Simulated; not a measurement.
# Sc2Ge2Al2, PBE: a self-consistent calculation at fixed positions

Program: an electronic-structure code (development build), plane waves with its own PAW datasets. The cell is a known structure type with other elements put in, then strained and with its atoms displaced. It was generated, and needn't be a real material.

## Input

Lengths are in Å, energies in eV and positions fractional. Keys for the starting density, mixing and convergence are left out.

```yaml
crystal:
  lattice:
    - [3.919433, 0.016593, 0.033366]
    - [1.938332, -4.936703, 0.05106]
    - [-0.047487, 0.037963, -5.51216]
  atoms:
    - { symbol: Sc, position: [0.259495, 0.39089, 0.757088] }
    - { symbol: Sc, position: [0.604739, 0.690239, 0.294388] }
    - { symbol: Ge, position: [0.623973, 0.805618, 0.762613] }
    - { symbol: Ge, position: [0.438857, 0.207745, 0.173938] }
    - { symbol: Al, position: [0.964903, 0.03283, 0.977049] }
    - { symbol: Al, position: [0.984007, 0.036558, 0.473166] }
kpoints:
  mp_grid: { grid: [5, 4, 3], shift: [0.0, 0.5, 0.5] }
magnetization:
  spin_polarized: false
scf:
  occupations: { method: fermi_dirac }
  lower_state_search: "off"
hamiltonian:
  pseudopotentials: { kind: paw }
  xc: pbe
basis:
  ecutwfc: 420
```

## Result

- Free energy: -13937.9940 eV per cell, -2322.9990 eV per atom (its zero depends on the PAW datasets)
- Energy extrapolated to zero smearing: -13937.9542 eV per cell
- Valence electrons: 56
- k-points at the start of the run: 30
- Spin: not polarised

Electrons near each atom are the smooth valence density's integral over a sphere (radii in Å: Sc 1.40, Ge 1.40, Al 1.40). The spheres may overlap, only waves up to 11 Å⁻¹ are summed, and the values aren't ionic charges.

| Atom | Electrons |
|---|---|
| Sc 1 | 9.67 |
| Sc 2 | 9.63 |
| Ge 3 | 13.29 |
| Ge 4 | 13.44 |
| Al 5 | 2.57 |
| Al 6 | 2.24 |

Long-wave Fourier components of the smooth valence density, as its integral over the cell times exp(-iG·r), in electrons:

| h k l | d, Å | Re | Im |
|---|---|---|---|
| 0 0 1 | 5.511 | 4.56 | 1.65 |
| 0 1 0 | 4.944 | 0.63 | 1.56 |
| 0 1 -1 | 3.706 | 10.1 | -4.13 |
| 0 1 1 | 3.655 | -5.91 | -8.12 |
| 1 0 0 | 3.654 | -21.9 | 0.96 |
| 1 1 0 | 3.632 | -20.6 | 2.76 |
| 1 1 -1 | 3.063 | -3.16 | 11.0 |
| 1 0 -1 | 3.061 | -3.32 | -8.11 |
| 1 0 1 | 3.030 | -3.43 | 3.15 |
| 1 1 1 | 3.004 | -2.97 | -0.28 |
| 0 0 2 | 2.756 | -24.6 | -2.23 |
| 1 -1 0 | 2.534 | 13.2 | 6.08 |
| 1 2 0 | 2.512 | 16.8 | -2.72 |
| 0 2 0 | 2.472 | -16.6 | 2.65 |

This state isn't known to be the ground state.
